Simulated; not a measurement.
# Co2B2Nd, r2SCAN: a self-consistent calculation at fixed positions

Program: an electronic-structure code (development build), plane waves with its own PAW datasets. The cell matches entry 1511000 of the Crystallography Open Database, at 0.988 times its volume per atom.

## Input

Lengths are in Å, energies in eV and positions fractional. Keys for the starting density, mixing and convergence are left out.

```yaml
crystal:
  lattice:
    - [-1.78588346, 1.78588346, 4.85415676]
    - [1.78588346, -1.78588346, 4.85415676]
    - [1.78588346, 1.78588346, -4.85415676]
  atoms:
    - { symbol: Co, position: [0.75, 0.25, 0.5], spin: 3.0 }
    - { symbol: Co, position: [0.25, 0.75, 0.5], spin: 3.0 }
    - { symbol: B, position: [0.375, 0.375, 0.0] }
    - { symbol: B, position: [0.625, 0.625, 0.0] }
    - { symbol: Nd, position: [0.0, 0.0, 0.0], spin: 3.0 }
kpoints:
  mp_grid: { grid: [5, 5, 7], shift: [0.5, 0.5, 0.0] }
magnetization:
  spin_polarized: true
scf:
  occupations: { method: fermi_dirac }
hamiltonian:
  pseudopotentials: { kind: paw }
  xc: r2scan
basis:
  ecutwfc: 500
```

## Result

- Free energy: -17922.7024 eV per cell, -3584.5405 eV per atom (its zero depends on the PAW datasets)
- Energy extrapolated to zero smearing: -17922.6512 eV per cell
- Valence electrons: 54
- k-points at the start of the run: 88 (the crystal's symmetry wasn't imposed)
- Spin: collinear
- Total spin moment of the cell: about 2.9 μB

Electrons near each atom are the smooth valence density's integral over a sphere (radii in Å: Co 1.39, B 1.15, Nd 1.40). The spheres may overlap, only waves up to 11 Å⁻¹ are summed, and the values aren't ionic charges. The spin moments are the program's own, from other spheres that don't overlap.

| Atom | Electrons | Spin moment, μB |
|---|---|---|
| Co 1 | 17.16 | -0.18 |
| Co 2 | 17.16 | -0.18 |
| B 3 | 2.77 | 0.01 |
| B 4 | 2.77 | 0.01 |
| Nd 5 | 11.62 | 3.00 |

Long-wave Fourier components of the smooth valence density, as its integral over the cell times exp(-iG·r), in electrons:

| h k l | d, Å | Re | Im |
|---|---|---|---|
| 1 1 -1 | 4.854 | -20.0 | 0.00 |
| 0 1 0 | 3.352 | 5.17 | 0.00 |
| 0 1 -1 | 3.352 | 5.18 | 0.00 |
| 1 0 0 | 3.352 | 5.18 | 0.00 |
| 1 0 -1 | 3.352 | 5.17 | 0.00 |
| 0 0 1 | 2.526 | -15.8 | 0.00 |
| 1 -1 0 | 2.526 | -15.8 | 0.00 |
| 2 2 -2 | 2.427 | 25.0 | 0.00 |
| 1 2 -2 | 2.398 | 5.86 | 0.00 |
| 1 2 -1 | 2.398 | 5.86 | 0.00 |
| 2 1 -2 | 2.398 | 5.85 | 0.00 |
| 2 1 -1 | 2.398 | 5.86 | 0.00 |
| 0 2 -1 | 2.240 | 25.0 | 0.00 |
| 1 1 0 | 2.240 | 25.0 | 0.00 |

This state isn't known to be the ground state. An open f shell has many self-consistent states, and a run often ends in a higher one.
